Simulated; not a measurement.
# CuO6TeBa2, PBE: a self-consistent calculation at fixed positions

Program: an electronic-structure code (development build), plane waves with its own PAW datasets. The cell matches entry 1521262 of the Crystallography Open Database, at 1.009 times its volume per atom.

## Input

Lengths are in Å, energies in eV and positions fractional. Keys for the starting density, mixing and convergence are left out.

```yaml
crystal:
  lattice:
    - [0.0, 5.606978, 0.0]
    - [5.606978, 0.0, 0.0]
    - [2.803489, 2.803489, -4.334192]
  atoms:
    - { symbol: Cu, position: [0.0, 0.0, 0.0] }
    - { symbol: O, position: [0.244, 0.263, 0.0] }
    - { symbol: O, position: [0.263, 0.756, 0.0] }
    - { symbol: O, position: [0.756, 0.737, 0.0] }
    - { symbol: O, position: [0.737, 0.244, 0.0] }
    - { symbol: Te, position: [0.5, 0.5, 0.0] }
    - { symbol: O, position: [0.281, 0.281, 0.438] }
    - { symbol: O, position: [0.719, 0.719, 0.562] }
    - { symbol: Ba, position: [0.75, 0.25, 0.5] }
    - { symbol: Ba, position: [0.25, 0.75, 0.5] }
kpoints:
  mp_grid: { grid: [4, 4, 4], shift: [0.0, 0.0, 0.5] }
magnetization:
  spin_polarized: false
scf:
  occupations: { method: fermi_dirac }
  lower_state_search: "off"
hamiltonian:
  pseudopotentials: { kind: paw }
  xc: pbe
basis:
  ecutwfc: 420
```

## Result

- Free energy: -28911.2298 eV per cell, -2891.1230 eV per atom (its zero depends on the PAW datasets)
- Energy extrapolated to zero smearing: -28911.1798 eV per cell
- Valence electrons: 91
- k-points at the start of the run: 12
- Spin: not polarised

Electrons near each atom are the smooth valence density's integral over a sphere (radii in Å: Cu 1.40, O 0.95, Te 1.40, Ba 1.40). The spheres may overlap, only waves up to 11 Å⁻¹ are summed, and the values aren't ionic charges.

| Atom | Electrons |
|---|---|
| Cu 1 | 18.67 |
| O 2 | 5.72 |
| O 3 | 5.72 |
| O 4 | 5.72 |
| O 5 | 5.72 |
| Te 6 | 15.30 |
| O 7 | 5.74 |
| O 8 | 5.74 |
| Ba 9 | 7.41 |
| Ba 10 | 7.41 |

Long-wave Fourier components of the smooth valence density, as its integral over the cell times exp(-iG·r), in electrons:

| h k l | d, Å | Re | Im |
|---|---|---|---|
| 0 1 0 | 4.708 | 1.93 | 0.00 |
| 0 1 1 | 4.708 | 1.93 | 0.00 |
| 1 0 0 | 4.708 | 1.93 | 0.00 |
| 1 0 1 | 4.708 | 1.93 | 0.00 |
| 0 0 1 | 4.334 | 28.0 | 0.00 |
| 1 1 1 | 3.965 | 26.9 | 0.00 |
| 1 -1 0 | 3.965 | 26.9 | 0.00 |
| 1 1 0 | 2.925 | 21.4 | 0.00 |
| 1 1 2 | 2.925 | 21.4 | 0.00 |
| 1 -1 1 | 2.925 | 21.4 | 0.00 |
| 1 -1 -1 | 2.925 | 21.4 | 0.00 |
| 0 2 1 | 2.804 | 20.2 | 0.00 |
| 2 0 1 | 2.804 | 20.2 | 0.00 |
| 0 1 2 | 2.568 | 9.53 | 0.00 |

This state isn't known to be the ground state.
